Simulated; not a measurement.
# SnI5, PBE: a self-consistent calculation at fixed positions

Program: an electronic-structure code (development build), plane waves with its own PAW datasets. The system is an isolated atom, molecule or cluster in a periodic box.

## Input

Lengths are in Å, energies in eV and positions fractional. Keys for the starting density, mixing and convergence are left out.

```yaml
crystal:
  lattice:
    - [13.747371, 0.0, 0.0]
    - [0.0, 12.986376, 0.0]
    - [0.0, 0.0, 13.768024]
  atoms:
    - { symbol: Sn, position: [0.474106161, 0.478091244, 0.499274376] }
    - { symbol: I, position: [0.418632278, 0.639767252, 0.398344642] }
    - { symbol: I, position: [0.340291837, 0.360232748, 0.583171639] }
    - { symbol: I, position: [0.659708163, 0.433205881, 0.517900223] }
    - { symbol: I, position: [0.483643611, 0.592082214, 0.660218625] }
    - { symbol: I, position: [0.460727468, 0.36421999, 0.339781375] }
kpoints:
  mp_grid: { grid: [1, 1, 1], shift: [0.0, 0.0, 0.0] }
magnetization:
  spin_polarized: false
scf:
  occupations: { method: gaussian, width: 0.0407 }
  lower_state_search: "off"
hamiltonian:
  pseudopotentials: { kind: paw }
  xc: pbe
total_charge: 1
basis:
  ecutwfc: 420
```

## Result

- Free energy: -43582.7284 eV per cell, -7263.7881 eV per atom (its zero depends on the PAW datasets)
- Energy extrapolated to zero smearing: -43582.7054 eV per cell
- Valence electrons: 98
- k-points at the start of the run: 1
- Spin: not polarised

Electrons near each atom are the smooth valence density's integral over a sphere (radii in Å: Sn 1.40, I 1.40). The spheres may overlap, only waves up to 11 Å⁻¹ are summed, and the values aren't ionic charges.

| Atom | Electrons |
|---|---|
| Sn 1 | 12.42 |
| I 2 | 15.03 |
| I 3 | 15.02 |
| I 4 | 15.03 |
| I 5 | 15.01 |
| I 6 | 15.02 |

Long-wave Fourier components of the smooth valence density, as its integral over the cell times exp(-iG·r), in electrons:

| h k l | d, Å | Re | Im |
|---|---|---|---|
| 0 0 1 | 13.768 | -74.5 | 0.18 |
| 1 0 0 | 13.747 | -77.2 | -15.8 |
| 0 1 0 | 12.986 | -73.4 | -11.8 |
| 1 0 1 | 9.728 | 55.3 | 12.3 |
| 1 0 -1 | 9.728 | 58.0 | 6.89 |
| 0 1 1 | 9.447 | 53.5 | 7.74 |
| 0 1 -1 | 9.447 | 60.2 | 13.6 |
| 1 1 0 | 9.440 | 56.8 | 11.5 |
| 1 -1 0 | 9.440 | 59.2 | 3.15 |
| 1 1 1 | 7.786 | -35.5 | -11.0 |
| 1 1 -1 | 7.786 | -51.2 | -3.39 |
| 1 -1 1 | 7.786 | -49.3 | 5.99 |
| 1 -1 -1 | 7.786 | -37.8 | -5.03 |
| 0 0 2 | 6.884 | 26.0 | -1.83 |

This state isn't known to be the ground state.
